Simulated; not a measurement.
# V2Ca6N6, a composed functional: a self-consistent calculation at fixed positions

Program: an electronic-structure code (development build), plane waves with its own PAW datasets. The cell is a slab in vacuum. It was generated, and needn't be a real material.

## Input

Lengths are in Å, energies in eV and positions fractional. Keys for the starting density, mixing and convergence are left out.

```yaml
crystal:
  lattice:
    - [6.734862, 0.0, 0.0]
    - [0.00106, -5.070211, 0.0]
    - [0.0, 0.0, 22.11471068]
  atoms:
    - { symbol: V, position: [0.358899, 0.224462, 0.44330816] }
    - { symbol: V, position: [0.830089, 0.755721, 0.55541569] }
    - { symbol: Ca, position: [0.064692, 0.261116, 0.61564046] }
    - { symbol: Ca, position: [0.124978, 0.75079, 0.38435954] }
    - { symbol: Ca, position: [0.909742, 0.251634, 0.47194853] }
    - { symbol: Ca, position: [0.284018, 0.748755, 0.52967757] }
    - { symbol: Ca, position: [0.564304, 0.25113, 0.59662175] }
    - { symbol: Ca, position: [0.629789, 0.745907, 0.40058308] }
    - { symbol: "N", position: [0.157062, 0.252792, 0.38600392] }
    - { symbol: "N", position: [0.035845, 0.748806, 0.61014499] }
    - { symbol: "N", position: [0.593335, 0.760501, 0.59465441] }
    - { symbol: "N", position: [0.600621, 0.2511, 0.40275672] }
    - { symbol: "N", position: [0.894277, 0.752315, 0.48037846] }
    - { symbol: "N", position: [0.290951, 0.246377, 0.51949183] }
kpoints:
  mp_grid: { grid: [3, 4, 1], shift: [0.5, 0.5, 0.0] }
magnetization:
  spin_polarized: false
scf:
  occupations: { method: fermi_dirac }
  lower_state_search: "off"
hamiltonian:
  pseudopotentials: { kind: paw }
  xc: { exchange: { rpw86: 0.49, slater: 0.51 }, correlation: pbesol }
efield:
  axis: 3
  dipole_correction: true
basis:
  ecutwfc: 420
```

## Result

- Free energy: -18834.7057 eV per cell, -1345.3361 eV per atom (its zero depends on the PAW datasets)
- Energy extrapolated to zero smearing: -18834.6962 eV per cell
- Valence electrons: 116
- k-points at the start of the run: 6
- Spin: not polarised

Electrons near each atom are the smooth valence density's integral over a sphere (radii in Å: V 1.40, Ca 1.40, N 1.02). The spheres may overlap, only waves up to 11 Å⁻¹ are summed, and the values aren't ionic charges.

| Atom | Electrons |
|---|---|
| V 1 | 13.36 |
| V 2 | 13.61 |
| Ca 3 | 8.46 |
| Ca 4 | 8.46 |
| Ca 5 | 8.55 |
| Ca 6 | 8.58 |
| Ca 7 | 8.48 |
| Ca 8 | 8.47 |
| N 9 | 4.69 |
| N 10 | 4.73 |
| N 11 | 4.74 |
| N 12 | 4.69 |
| N 13 | 4.91 |
| N 14 | 4.87 |

Long-wave Fourier components of the smooth valence density, as its integral over the cell times exp(-iG·r), in electrons:

| h k l | d, Å | Re | Im |
|---|---|---|---|
| 0 0 1 | 22.115 | -100 | -0.31 |
| 0 0 2 | 11.057 | 60.0 | 0.18 |
| 0 0 3 | 7.372 | -13.8 | 0.46 |
| 1 0 0 | 6.735 | 5.82 | -3.68 |
| 1 0 1 | 6.443 | -9.76 | 6.45 |
| 1 0 -1 | 6.443 | 0.80 | -0.94 |
| 1 0 2 | 5.752 | 10.2 | -6.71 |
| 1 0 -2 | 5.752 | -6.75 | 5.03 |
| 0 0 4 | 5.529 | -20.1 | -1.28 |
| 0 1 0 | 5.070 | 1.59 | 0.16 |
| 1 0 3 | 4.972 | -8.78 | 5.60 |
| 1 0 -3 | 4.972 | 8.28 | -5.95 |
| 0 1 1 | 4.942 | -3.52 | -0.73 |
| 0 1 -1 | 4.942 | 0.33 | 0.34 |

This state isn't known to be the ground state.
